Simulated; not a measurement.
# V2Rb2Br6, r2SCAN: a self-consistent calculation at fixed positions

Program: an electronic-structure code (development build), plane waves with its own PAW datasets. The cell is strained, with displaced atoms. It was generated, and needn't be a real material.

## Input

Lengths are in Å, energies in eV and positions fractional. Keys for the starting density, mixing and convergence are left out.

```yaml
crystal:
  lattice:
    - [7.441961, -0.072826, -0.155704]
    - [-3.78405, 6.75688, -0.097009]
    - [-0.131995, -0.171167, 6.391794]
  atoms:
    - { symbol: V, position: [0.932278, 0.940739, 0.98578] }
    - { symbol: V, position: [0.015706, 0.016915, 0.500772] }
    - { symbol: Rb, position: [0.297529, 0.667212, 0.695261] }
    - { symbol: Rb, position: [0.689339, 0.385715, 0.220397] }
    - { symbol: Br, position: [0.178724, 0.323875, 0.280845] }
    - { symbol: Br, position: [0.819899, 0.149097, 0.719742] }
    - { symbol: Br, position: [0.644313, 0.811442, 0.181668] }
    - { symbol: Br, position: [0.840255, 0.69026, 0.749632] }
    - { symbol: Br, position: [0.103668, 0.833171, 0.300045] }
    - { symbol: Br, position: [0.306728, 0.205264, 0.757691] }
kpoints:
  mp_grid: { grid: [3, 3, 3], shift: [0.0, 0.5, 0.0] }
magnetization:
  spin_polarized: false
scf:
  occupations: { method: fermi_dirac }
  lower_state_search: "off"
hamiltonian:
  pseudopotentials: { kind: paw }
  xc: r2scan
basis:
  ecutwfc: 500
```

## Result

- Free energy: -29157.1857 eV per cell, -2915.7186 eV per atom (its zero depends on the PAW datasets)
- Energy extrapolated to zero smearing: -29156.9504 eV per cell
- Valence electrons: 86
- k-points at the start of the run: 14
- Spin: not polarised

Electrons near each atom are the smooth valence density's integral over a sphere (radii in Å: V 1.40, Rb 1.40, Br 1.40). The spheres may overlap, only waves up to 11 Å⁻¹ are summed, and the values aren't ionic charges.

| Atom | Electrons |
|---|---|
| V 1 | 12.21 |
| V 2 | 12.21 |
| Rb 3 | 7.44 |
| Rb 4 | 7.44 |
| Br 5 | 6.13 |
| Br 6 | 6.14 |
| Br 7 | 6.21 |
| Br 8 | 6.28 |
| Br 9 | 6.30 |
| Br 10 | 6.16 |

Long-wave Fourier components of the smooth valence density, as its integral over the cell times exp(-iG·r), in electrons:

| h k l | d, Å | Re | Im |
|---|---|---|---|
| 0 1 0 | 6.712 | 18.7 | 4.80 |
| 1 -1 0 | 6.563 | 26.9 | 0.05 |
| 1 0 0 | 6.448 | 24.3 | 3.90 |
| 0 0 1 | 6.381 | -2.48 | 1.62 |
| 0 1 -1 | 4.753 | 0.86 | 1.07 |
| 1 0 -1 | 4.684 | -7.37 | 9.44 |
| 1 -1 -1 | 4.601 | 6.51 | 0.51 |
| 1 -1 1 | 4.550 | -2.02 | -1.59 |
| 0 1 1 | 4.506 | -2.00 | 7.48 |
| 1 0 1 | 4.401 | -0.79 | 11.8 |
| 1 -2 0 | 3.870 | 20.0 | 2.56 |
| 1 1 0 | 3.799 | 17.5 | 6.11 |
| 2 -1 0 | 3.718 | 21.5 | -0.37 |
| 1 1 -1 | 3.365 | -1.11 | 5.85 |

This state isn't known to be the ground state.
